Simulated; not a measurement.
# Si4Pu2, r2SCAN: a self-consistent calculation at fixed positions

Program: an electronic-structure code (development build), plane waves with its own PAW datasets. The cell matches entry 1537743 of the Crystallography Open Database, at 1.044 times its volume per atom.

## Input

Lengths are in Å, energies in eV and positions fractional. Keys for the starting density, mixing and convergence are left out.

```yaml
crystal:
  lattice:
    - [-2.01201635, 2.01201635, 6.95862474]
    - [2.01201635, -2.01201635, 6.95862474]
    - [2.01201635, 2.01201635, -6.95862474]
  atoms:
    - { symbol: Si, position: [0.417, 0.417, 0.0] }
    - { symbol: Si, position: [0.167, 0.667, 0.5] }
    - { symbol: Si, position: [0.333, 0.833, 0.5] }
    - { symbol: Si, position: [0.583, 0.583, 0.0] }
    - { symbol: Pu, position: [0.0, 0.0, 0.0] }
    - { symbol: Pu, position: [0.75, 0.25, 0.5] }
kpoints:
  mp_grid: { grid: [5, 5, 6], shift: [0.0, 0.0, 0.0] }
magnetization:
  spin_polarized: false
scf:
  occupations: { method: fermi_dirac, width: 0.0152 }
  lower_state_search: standard
hamiltonian:
  pseudopotentials: { kind: paw }
  xc: r2scan
basis:
  ecutwfc: 500
```

## Result

- Free energy: -32711.0042 eV per cell, -5451.8340 eV per atom (its zero depends on the PAW datasets)
- Energy extrapolated to zero smearing: -32711.0029 eV per cell
- Valence electrons: 48
- k-points at the start of the run: 48
- Spin: not polarised

Electrons near each atom are the smooth valence density's integral over a sphere (radii in Å: Si 1.40, Pu 1.40). The spheres may overlap, only waves up to 11 Å⁻¹ are summed, and the values aren't ionic charges.

| Atom | Electrons |
|---|---|
| Si 1 | 3.73 |
| Si 2 | 3.73 |
| Si 3 | 3.73 |
| Si 4 | 3.73 |
| Pu 5 | 13.24 |
| Pu 6 | 13.24 |

Long-wave Fourier components of the smooth valence density, as the integral over the cell of the density times exp(-iG·r), in electrons:

| h k l | d, Å | Re | Im |
|---|---|---|---|
| 1 0 -1 | 3.866 | 6.53 | -6.53 |
| 0 1 0 | 3.866 | 6.51 | -6.51 |
| 0 1 -1 | 3.866 | 6.53 | 6.53 |
| 1 0 0 | 3.866 | 6.51 | 6.51 |
| 2 2 -2 | 3.479 | 14.6 | 0.00 |
| 2 1 -2 | 3.040 | 7.43 | 7.43 |
| 1 2 -2 | 3.040 | 7.43 | -7.43 |
| 1 2 -1 | 3.040 | 7.44 | 7.44 |
| 2 1 -1 | 3.040 | 7.44 | -7.44 |
| 1 -1 0 | 2.845 | 0.00 | -0.04 |
| 2 0 -1 | 2.634 | 13.4 | 0.00 |
| 0 2 -1 | 2.634 | 13.4 | 0.00 |
| 1 1 0 | 2.634 | 13.4 | 0.00 |
| 1 1 -2 | 2.634 | 13.5 | 0.00 |

This state isn't known to be the ground state.
